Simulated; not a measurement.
# K2La2Ti2O8, a composed functional: a self-consistent calculation at fixed positions

Program: an electronic-structure code (development build), plane waves with its own PAW datasets. The cell matches entry 2229871 of the Crystallography Open Database, at 0.977 times its volume per atom.

## Input

Lengths are in Å, energies in eV and positions fractional. Keys for the starting density, mixing and convergence are left out.

```yaml
crystal:
  lattice:
    - [3.811347, 0.0, 0.0]
    - [0.0, 3.811347, 0.0]
    - [0.0, 0.0, 13.3636]
  atoms:
    - { symbol: K, position: [0.25, 0.25, 0.595] }
    - { symbol: K, position: [0.75, 0.75, 0.405] }
    - { symbol: La, position: [0.25, 0.25, 0.89446] }
    - { symbol: La, position: [0.75, 0.75, 0.10554] }
    - { symbol: Ti, position: [0.75, 0.75, 0.74203] }
    - { symbol: Ti, position: [0.25, 0.25, 0.25797] }
    - { symbol: O, position: [0.75, 0.25, 0.7723] }
    - { symbol: O, position: [0.25, 0.75, 0.7723] }
    - { symbol: O, position: [0.25, 0.75, 0.2277] }
    - { symbol: O, position: [0.75, 0.25, 0.2277] }
    - { symbol: O, position: [0.25, 0.25, 0.3897] }
    - { symbol: O, position: [0.75, 0.75, 0.6103] }
    - { symbol: O, position: [0.25, 0.25, 0.0681] }
    - { symbol: O, position: [0.75, 0.75, 0.9319] }
kpoints:
  mp_grid: { grid: [5, 5, 2], shift: [0.5, 0.5, 0.0] }
magnetization:
  spin_polarized: false
scf:
  occupations: { method: fermi_dirac }
  lower_state_search: "off"
hamiltonian:
  pseudopotentials: { kind: paw }
  xc: { exchange: { rpw86: 0.66, b88: 0.34 }, correlation: pbe }
basis:
  ecutwfc: 420
```

## Result

- Free energy: -25320.0626 eV per cell, -1808.5759 eV per atom (its zero depends on the PAW datasets)
- Energy extrapolated to zero smearing: -25320.0626 eV per cell
- Valence electrons: 112
- k-points at the start of the run: 12
- Spin: not polarised

Electrons near each atom are the smooth valence density's integral over a sphere (radii in Å: K 1.40, La 1.40, Ti 1.40, O 0.95). The spheres may overlap, only waves up to 11 Å⁻¹ are summed, and the values aren't ionic charges.

| Atom | Electrons |
|---|---|
| K 1 | 7.91 |
| K 2 | 7.91 |
| La 3 | 8.27 |
| La 4 | 8.27 |
| Ti 5 | 12.25 |
| Ti 6 | 12.25 |
| O 7 | 5.78 |
| O 8 | 5.78 |
| O 9 | 5.78 |
| O 10 | 5.78 |
| O 11 | 5.70 |
| O 12 | 5.70 |
| O 13 | 5.65 |
| O 14 | 5.65 |

Long-wave Fourier components of the smooth valence density, as its integral over the cell times exp(-iG·r), in electrons:

| h k l | d, Å | Re | Im |
|---|---|---|---|
| 0 0 1 | 13.364 | 5.80 | 0.00 |
| 0 0 2 | 6.682 | -23.4 | 0.00 |
| 0 0 3 | 4.455 | -0.12 | 0.00 |
| 0 1 1 | 3.665 | -13.8 | 0.00 |
| 0 1 -1 | 3.665 | 13.8 | 0.00 |
| 1 0 1 | 3.665 | -13.8 | 0.00 |
| 1 0 -1 | 3.665 | 13.8 | 0.00 |
| 0 0 4 | 3.341 | 4.52 | 0.00 |
| 0 1 2 | 3.311 | 2.69 | 0.00 |
| 0 1 -2 | 3.311 | -2.69 | 0.00 |
| 1 0 2 | 3.311 | 2.69 | 0.00 |
| 1 0 -2 | 3.311 | -2.69 | 0.00 |
| 0 1 3 | 2.896 | 14.0 | 0.00 |
| 0 1 -3 | 2.896 | -14.0 | 0.00 |

This state isn't known to be the ground state.
